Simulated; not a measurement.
# F8Ti2Co2, PBE: a self-consistent calculation at fixed positions

Program: an electronic-structure code (development build), plane waves with its own PAW datasets. The cell is a known structure type with other elements put in, then strained and with its atoms displaced. It was generated, and needn't be a real material.

## Input

Lengths are in Å, energies in eV and positions fractional. Keys for the starting density, mixing and convergence are left out.

```yaml
crystal:
  lattice:
    - [4.732086, -0.027666, -0.097096]
    - [-0.033694, 5.798629, 0.002083]
    - [-0.102953, 0.001814, 5.033619]
  atoms:
    - { symbol: F, position: [0.255762, 0.364833, 0.356882] }
    - { symbol: F, position: [0.729278, 0.380716, 0.096091] }
    - { symbol: F, position: [0.719875, 0.621274, 0.577827] }
    - { symbol: F, position: [0.227404, 0.605719, 0.868632] }
    - { symbol: Ti, position: [0.001734, 0.169789, 0.271908] }
    - { symbol: Ti, position: [0.986702, 0.806885, 0.735249] }
    - { symbol: F, position: [0.216733, 0.13494, 0.949487] }
    - { symbol: F, position: [0.789089, 0.137958, 0.578922] }
    - { symbol: F, position: [0.760078, 0.898872, 0.078776] }
    - { symbol: F, position: [0.2294, 0.872678, 0.44225] }
    - { symbol: Co, position: [0.491403, 0.684871, 0.222057] }
    - { symbol: Co, position: [0.49326, 0.341516, 0.767725] }
kpoints:
  mp_grid: { grid: [4, 3, 4], shift: [0.0, 0.0, 0.5] }
magnetization:
  spin_polarized: false
scf:
  occupations: { method: fermi_dirac, width: 0.0928 }
  lower_state_search: "off"
hamiltonian:
  pseudopotentials: { kind: paw }
  xc: pbe
basis:
  ecutwfc: 420
```

## Result

- Free energy: -21719.8476 eV per cell, -1809.9873 eV per atom (its zero depends on the PAW datasets)
- Energy extrapolated to zero smearing: -21719.6226 eV per cell
- Valence electrons: 114
- k-points at the start of the run: 24
- Spin: not polarised

Electrons near each atom are the smooth valence density's integral over a sphere (radii in Å: F 0.96, Ti 1.40, Co 1.39). The spheres may overlap, only waves up to 11 Å⁻¹ are summed, and the values aren't ionic charges.

| Atom | Electrons |
|---|---|
| F 1 | 6.81 |
| F 2 | 6.74 |
| F 3 | 6.77 |
| F 4 | 6.80 |
| Ti 5 | 12.30 |
| Ti 6 | 11.98 |
| F 7 | 6.75 |
| F 8 | 6.76 |
| F 9 | 6.75 |
| F 10 | 6.76 |
| Co 11 | 16.60 |
| Co 12 | 16.59 |

Long-wave Fourier components of the smooth valence density, as its integral over the cell times exp(-iG·r), in electrons:

| h k l | d, Å | Re | Im |
|---|---|---|---|
| 0 1 0 | 5.798 | -6.74 | -0.36 |
| 0 0 1 | 5.030 | 2.24 | -1.04 |
| 1 0 0 | 4.729 | -8.15 | -0.83 |
| 0 1 1 | 3.800 | 2.80 | -5.45 |
| 0 1 -1 | 3.799 | -7.75 | 2.07 |
| 1 -1 0 | 3.686 | 23.9 | 2.73 |
| 1 1 0 | 3.644 | 22.5 | -0.08 |
| 1 0 -1 | 3.518 | -4.36 | -1.92 |
| 1 0 1 | 3.377 | -5.86 | 0.51 |
| 1 -1 -1 | 3.020 | -30.4 | 1.74 |
| 1 1 -1 | 2.996 | 31.7 | 0.42 |
| 1 -1 1 | 2.929 | 34.8 | 1.12 |
| 1 1 1 | 2.908 | -36.4 | 4.09 |
| 0 2 0 | 2.899 | -21.6 | 0.88 |

This state isn't known to be the ground state.
